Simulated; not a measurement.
# LuCu5, r2SCAN: a self-consistent calculation at fixed positions

Program: an electronic-structure code (development build), plane waves with its own PAW datasets. The cell is strained, with displaced atoms. It was generated, and needn't be a real material.

## Input

Lengths are in Å, energies in eV and positions fractional. Keys for the starting density, mixing and convergence are left out.

```yaml
crystal:
  lattice:
    - [-0.051376, 3.645869, 3.492262]
    - [3.633457, -0.123004, 3.56389]
    - [3.426077, 3.510118, 0.084375]
  atoms:
    - { symbol: Lu, position: [0.957696, 0.925336, 0.069388], spin: 0.0 }
    - { symbol: Cu, position: [0.576318, 0.550687, 0.762136], spin: 1.0 }
    - { symbol: Cu, position: [0.084511, 0.652109, 0.672345], spin: 1.0 }
    - { symbol: Cu, position: [0.617867, 0.603761, 0.209386], spin: 1.0 }
    - { symbol: Cu, position: [0.581764, 0.11533, 0.64422], spin: 1.0 }
    - { symbol: Cu, position: [0.307383, 0.148306, 0.309963], spin: 1.0 }
kpoints:
  mp_grid: { grid: [4, 4, 5], shift: [0.5, 0.0, 0.5] }
magnetization:
  spin_polarized: true
scf:
  occupations: { method: fermi_dirac, width: 0.0276 }
hamiltonian:
  pseudopotentials: { kind: paw }
  xc: r2scan
basis:
  ecutwfc: 500
```

## Result

- Free energy: -47899.9764 eV per cell, -7983.3294 eV per atom (its zero depends on the PAW datasets)
- Energy extrapolated to zero smearing: -47899.9743 eV per cell
- Valence electrons: 120
- k-points at the start of the run: 40
- Spin: collinear, with every site's spin moment under 0.01 μB

Electrons near each atom are the smooth valence density's integral over a sphere (radii in Å: Lu 1.40, Cu 1.40). The spheres may overlap, only waves up to 11 Å⁻¹ are summed, and the values aren't ionic charges.

| Atom | Electrons |
|---|---|
| Lu 1 | 22.96 |
| Cu 2 | 18.71 |
| Cu 3 | 18.75 |
| Cu 4 | 18.82 |
| Cu 5 | 18.66 |
| Cu 6 | 18.48 |

Long-wave Fourier components of the smooth valence density, as the integral over the cell of the density times exp(-iG·r), in electrons:

| h k l | d, Å | Re | Im |
|---|---|---|---|
| 0 1 0 | 4.261 | 1.95 | 13.6 |
| 1 0 0 | 4.145 | -13.3 | 8.34 |
| 1 1 1 | 4.076 | -4.26 | 3.22 |
| 0 0 1 | 3.945 | -0.39 | 4.14 |
| 1 0 1 | 3.632 | 9.12 | 8.12 |
| 0 1 1 | 3.546 | -2.49 | -1.78 |
| 1 1 0 | 3.483 | 6.05 | 12.0 |
| 1 -1 0 | 2.634 | 24.1 | -26.6 |
| 1 2 1 | 2.542 | 22.7 | 1.08 |
| 2 1 1 | 2.522 | 23.0 | 1.00 |
| 0 1 -1 | 2.507 | 9.24 | 27.3 |
| 1 1 2 | 2.451 | 35.0 | 7.49 |
| 1 0 -1 | 2.431 | 19.5 | 12.9 |
| 1 -1 1 | 2.228 | 23.2 | -26.2 |

This state isn't known to be the ground state.
